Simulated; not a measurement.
# F4Ti4Y4, r2SCAN +U: a self-consistent calculation at fixed positions

Program: an electronic-structure code (development build), plane waves with its own PAW datasets. The cell is a known structure type with other elements put in, at an estimated volume. It was generated, and needn't be a real material.

## Input

Lengths are in Å, energies in eV and positions fractional. Keys for the starting density, mixing and convergence are left out.

```yaml
crystal:
  lattice:
    - [1.93125727, 5.79377181, -7.27763051]
    - [3.86251454, 0.0, 0.0]
    - [-1.93125727, 1.93125727, 7.27763051]
  atoms:
    - { symbol: F, position: [0.432, 0.136, 0.704] }
    - { symbol: F, position: [0.932, 0.136, 0.204] }
    - { symbol: F, position: [0.068, 0.864, 0.796] }
    - { symbol: F, position: [0.568, 0.864, 0.296] }
    - { symbol: Ti, position: [0.25, 0.0, 0.25] }
    - { symbol: Ti, position: [0.75, 0.0, 0.75] }
    - { symbol: Ti, position: [0.0, 0.5, 0.0] }
    - { symbol: Ti, position: [0.5, 0.5, 0.5] }
    - { symbol: "Y", position: [0.3335, 0.333, 0.9995] }
    - { symbol: "Y", position: [0.8335, 0.333, 0.4995] }
    - { symbol: "Y", position: [0.1665, 0.667, 0.5005] }
    - { symbol: "Y", position: [0.6665, 0.667, 0.0005] }
kpoints:
  mp_grid: { grid: [3, 5, 3], shift: [0.5, 0.5, 0.5] }
magnetization:
  spin_polarized: true
scf:
  occupations: { method: gaussian, width: 0.0315 }
hamiltonian:
  pseudopotentials: { kind: paw }
  xc: r2scan
  hubbard:
    projectors: all-electron-ortho-atomic
    sites: [{ species: Ti, l: d, u_eff: 6.79 }]
basis:
  ecutwfc: 500
```

## Result

- Free energy: -28681.4862 eV per cell, -2390.1239 eV per atom (its zero depends on the PAW datasets)
- Energy extrapolated to zero smearing: -28681.4853 eV per cell
- Valence electrons: 120
- k-points at the start of the run: 23 (the crystal's symmetry wasn't imposed)
- Spin: collinear
- Total spin moment of the cell: about -0.2 μB

Electrons near each atom are the smooth valence density's integral over a sphere (radii in Å: F 0.96, Ti 1.40, Y 1.40). The spheres may overlap, only waves up to 11 Å⁻¹ are summed, and the values aren't ionic charges. The spin moments are the program's own, from other spheres that don't overlap.

| Atom | Electrons | Spin moment, μB |
|---|---|---|
| F 1 | 6.69 | 0.00 |
| F 2 | 6.69 | 0.00 |
| F 3 | 6.69 | 0.00 |
| F 4 | 6.69 | 0.00 |
| Ti 5 | 11.08 | -2.12 |
| Ti 6 | 11.08 | -2.12 |
| Ti 7 | 11.08 | 2.13 |
| Ti 8 | 11.08 | 2.13 |
| Y 9 | 8.87 | -0.01 |
| Y 10 | 8.87 | -0.01 |
| Y 11 | 8.87 | -0.01 |
| Y 12 | 8.87 | -0.01 |

Long-wave Fourier components of the smooth valence density, as its integral over the cell times exp(-iG·r), in electrons:

| h k l | d, Å | Re | Im |
|---|---|---|---|
| 1 0 -1 | 7.278 | 20.7 | 0.00 |
| 0 1 0 | 3.733 | 2.27 | 0.00 |
| 1 0 1 | 3.733 | 2.28 | 0.00 |
| 1 1 -1 | 3.733 | 2.28 | 0.00 |
| 2 0 0 | 3.733 | 2.28 | 0.00 |
| 2 0 -2 | 3.639 | -0.38 | 0.00 |
| 0 0 2 | 3.022 | 2.49 | 0.00 |
| 1 -1 -1 | 3.022 | 2.51 | 0.00 |
| 2 1 -2 | 3.022 | 2.51 | 0.00 |
| 3 0 -1 | 3.022 | 2.49 | 0.00 |
| 1 -1 1 | 2.731 | 11.9 | 0.00 |
| 2 1 0 | 2.731 | 11.9 | 0.00 |
| 0 1 -2 | 2.557 | -37.0 | 0.00 |
| 1 1 1 | 2.557 | -37.0 | 0.00 |

This state isn't known to be the ground state.
